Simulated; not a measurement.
# CoCa, PBEsol: a self-consistent calculation at fixed positions

Program: an electronic-structure code (development build), plane waves with its own PAW datasets. The cell is a known structure type with other elements put in, at an estimated volume. It was generated, and needn't be a real material.

## Input

Lengths are in Å, energies in eV and positions fractional. Keys for the starting density, mixing and convergence are left out.

```yaml
crystal:
  lattice:
    - [3.285923, 0.0, 0.0]
    - [0.0, 3.285923, 0.0]
    - [0.0, 0.0, 3.684017]
  atoms:
    - { symbol: Co, position: [0.0, 0.0, 0.0] }
    - { symbol: Ca, position: [0.5, 0.5, 0.5] }
kpoints:
  mp_grid: { grid: [6, 6, 5], shift: [0.0, 0.0, 0.0] }
magnetization:
  spin_polarized: false
scf:
  occupations: { method: fermi_dirac }
  lower_state_search: "off"
hamiltonian:
  pseudopotentials: { kind: paw }
  xc: pbesol
basis:
  ecutwfc: 420
```

## Result

- Free energy: -6885.5213 eV per cell, -3442.7607 eV per atom (its zero depends on the PAW datasets)
- Energy extrapolated to zero smearing: -6885.4543 eV per cell
- Valence electrons: 27
- k-points at the start of the run: 30
- Spin: not polarised

Electrons near each atom are the smooth valence density's integral over a sphere (radii in Å: Co 1.39, Ca 1.40). The spheres may overlap, only waves up to 11 Å⁻¹ are summed, and the values aren't ionic charges.

| Atom | Electrons |
|---|---|
| Co 1 | 16.32 |
| Ca 2 | 8.65 |

Long-wave Fourier components of the smooth valence density, as its integral over the cell times exp(-iG·r), in electrons:

| h k l | d, Å | Re | Im |
|---|---|---|---|
| 0 0 1 | 3.684 | 7.27 | 0.00 |
| 0 1 0 | 3.286 | 7.13 | 0.00 |
| 1 0 0 | 3.286 | 7.13 | 0.00 |
| 0 1 1 | 2.452 | 15.8 | 0.00 |
| 0 1 -1 | 2.452 | 15.8 | 0.00 |
| 1 0 1 | 2.452 | 15.8 | 0.00 |
| 1 0 -1 | 2.452 | 15.8 | 0.00 |
| 1 1 0 | 2.324 | 15.2 | 0.00 |
| 1 -1 0 | 2.324 | 15.2 | 0.00 |
| 1 1 1 | 1.965 | 5.91 | 0.00 |
| 1 1 -1 | 1.965 | 5.91 | 0.00 |
| 1 -1 1 | 1.965 | 5.91 | 0.00 |
| 1 -1 -1 | 1.965 | 5.91 | 0.00 |
| 0 0 2 | 1.842 | 12.0 | 0.00 |

This state isn't known to be the ground state.
